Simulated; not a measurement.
# NaF11Zr2Pd, PBE: a self-consistent calculation at fixed positions

Program: an electronic-structure code (development build), plane waves with its own PAW datasets. The cell is strained, with displaced atoms. It was generated, and needn't be a real material.

## Input

Lengths are in Å, energies in eV and positions fractional. Keys for the starting density, mixing and convergence are left out.

```yaml
crystal:
  lattice:
    - [5.892157, -1.820662, 5.173237]
    - [-0.649984, 5.752742, 0.004526]
    - [-2.131369, -2.041913, 4.965853]
  atoms:
    - { symbol: Na, position: [0.016764, 0.991631, 0.009749] }
    - { symbol: F, position: [0.349753, 0.753788, 0.247889] }
    - { symbol: F, position: [0.647563, 0.250839, 0.716578] }
    - { symbol: F, position: [0.486392, 0.493892, 0.492282] }
    - { symbol: F, position: [0.711433, 0.196391, 0.205388] }
    - { symbol: F, position: [0.329338, 0.828093, 0.800163] }
    - { symbol: Zr, position: [0.230729, 0.502178, 0.493678] }
    - { symbol: Zr, position: [0.765713, 0.529893, 0.507207] }
    - { symbol: Pd, position: [0.520958, 0.016501, 0.97831] }
    - { symbol: F, position: [0.012131, 0.352303, 0.364891] }
    - { symbol: F, position: [0.984291, 0.672575, 0.674845] }
    - { symbol: F, position: [0.295696, 0.243191, 0.197588] }
    - { symbol: F, position: [0.703635, 0.794972, 0.79634] }
    - { symbol: F, position: [0.09687, 0.261421, 0.768348] }
    - { symbol: F, position: [0.896185, 0.752455, 0.268537] }
kpoints:
  mp_grid: { grid: [3, 4, 4], shift: [0.0, 0.5, 0.5] }
magnetization:
  spin_polarized: false
scf:
  occupations: { method: fermi_dirac }
  lower_state_search: "off"
hamiltonian:
  pseudopotentials: { kind: paw }
  xc: pbe
basis:
  ecutwfc: 420
```

## Result

- Free energy: -25732.7303 eV per cell, -1715.5154 eV per atom (its zero depends on the PAW datasets)
- Energy extrapolated to zero smearing: -25732.6156 eV per cell
- Valence electrons: 128
- k-points at the start of the run: 24
- Spin: not polarised

Electrons near each atom are the smooth valence density's integral over a sphere (radii in Å: Na 1.40, F 0.96, Zr 1.40, Pd 1.40). The spheres may overlap, only waves up to 11 Å⁻¹ are summed, and the values aren't ionic charges.

| Atom | Electrons |
|---|---|
| Na 1 | 8.39 |
| F 2 | 6.68 |
| F 3 | 6.71 |
| F 4 | 6.74 |
| F 5 | 6.67 |
| F 6 | 6.69 |
| Zr 7 | 10.21 |
| Zr 8 | 10.24 |
| Pd 9 | 17.06 |
| F 10 | 6.78 |
| F 11 | 6.75 |
| F 12 | 6.75 |
| F 13 | 6.79 |
| F 14 | 6.67 |
| F 15 | 6.73 |

Long-wave Fourier components of the smooth valence density, as its integral over the cell times exp(-iG·r), in electrons:

| h k l | d, Å | Re | Im |
|---|---|---|---|
| 1 0 0 | 7.320 | -4.82 | 1.59 |
| 0 1 0 | 5.372 | -0.97 | 0.14 |
| 0 0 1 | 5.248 | -1.98 | 2.11 |
| 1 0 1 | 5.027 | -16.4 | -3.14 |
| 1 -1 0 | 4.870 | -11.6 | 1.30 |
| 1 -1 1 | 4.601 | -6.76 | -2.45 |
| 0 1 -1 | 4.259 | 54.8 | -5.28 |
| 1 1 0 | 3.938 | -11.4 | 4.03 |
| 1 0 -1 | 3.770 | -5.08 | 1.61 |
| 2 0 0 | 3.660 | 5.36 | -1.59 |
| 2 -1 1 | 3.611 | 2.13 | -2.55 |
| 2 0 1 | 3.532 | 34.6 | -0.17 |
| 0 1 1 | 3.394 | 37.5 | 1.57 |
| 2 -1 0 | 3.390 | 39.7 | -3.80 |

This state isn't known to be the ground state.
